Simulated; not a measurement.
# Te3Pd2Mg3Cu, PBE: a self-consistent calculation at fixed positions

Program: an electronic-structure code (development build), plane waves with its own PAW datasets. The cell is a crystal's, with a point defect. It was generated, and needn't be a real material.

## Input

Lengths are in Å, energies in eV and positions fractional. Keys for the starting density, mixing and convergence are left out.

```yaml
crystal:
  lattice:
    - [3.953813, 6.663881, -0.040398]
    - [-3.732377, 6.536034, -0.091683]
    - [0.027428, -0.040784, 4.038244]
  atoms:
    - { symbol: Te, position: [0.573404, 0.438354, 0.507666] }
    - { symbol: Te, position: [0.414085, 0.009906, 0.503682] }
    - { symbol: Te, position: [0.002947, 0.601226, 0.477924] }
    - { symbol: Pd, position: [0.984555, 0.009689, 0.537232] }
    - { symbol: Mg, position: [0.243225, 0.760179, 0.005286] }
    - { symbol: Mg, position: [0.763553, 0.998723, 0.012319] }
    - { symbol: Mg, position: [0.996873, 0.238342, 0.988184] }
    - { symbol: Pd, position: [0.346166, 0.327315, 0.996793] }
    - { symbol: Cu, position: [0.653252, 0.688763, 0.981486] }
kpoints:
  mp_grid: { grid: [3, 3, 5], shift: [0.5, 0.5, 0.5] }
magnetization:
  spin_polarized: false
scf:
  occupations: { method: fermi_dirac }
  lower_state_search: "off"
hamiltonian:
  pseudopotentials: { kind: paw }
  xc: pbe
basis:
  ecutwfc: 420
```

## Result

- Free energy: -47284.6938 eV per cell, -5253.8549 eV per atom (its zero depends on the PAW datasets)
- Energy extrapolated to zero smearing: -47284.6292 eV per cell
- Valence electrons: 133
- k-points at the start of the run: 23
- Spin: not polarised

Electrons near each atom are the smooth valence density's integral over a sphere (radii in Å: Te 1.40, Pd 1.40, Mg 1.40, Cu 1.40). The spheres may overlap, only waves up to 11 Å⁻¹ are summed, and the values aren't ionic charges.

| Atom | Electrons |
|---|---|
| Te 1 | 13.98 |
| Te 2 | 13.99 |
| Te 3 | 14.00 |
| Pd 4 | 17.31 |
| Mg 5 | 8.82 |
| Mg 6 | 8.87 |
| Mg 7 | 8.86 |
| Pd 8 | 17.10 |
| Cu 9 | 18.19 |

Long-wave Fourier components of the smooth valence density, as its integral over the cell times exp(-iG·r), in electrons:

| h k l | d, Å | Re | Im |
|---|---|---|---|
| 1 0 0 | 6.738 | -3.61 | 1.69 |
| 1 1 0 | 6.596 | -0.01 | 1.05 |
| 0 1 0 | 6.544 | 1.98 | 3.33 |
| 0 0 1 | 4.037 | 5.53 | 4.42 |
| 2 1 0 | 3.873 | 24.1 | 8.82 |
| 1 -1 0 | 3.841 | 25.2 | -2.61 |
| 1 2 0 | 3.762 | 18.7 | -8.03 |
| 1 1 -1 | 3.475 | -14.3 | -5.84 |
| 0 1 -1 | 3.470 | -8.81 | -0.56 |
| 1 0 1 | 3.466 | -13.5 | 1.99 |
| 1 0 -1 | 3.461 | -10.8 | 1.53 |
| 1 1 1 | 3.413 | -7.56 | 0.40 |
| 0 1 1 | 3.403 | -7.43 | 4.71 |
| 2 0 0 | 3.369 | 16.8 | 1.38 |

This state isn't known to be the ground state.
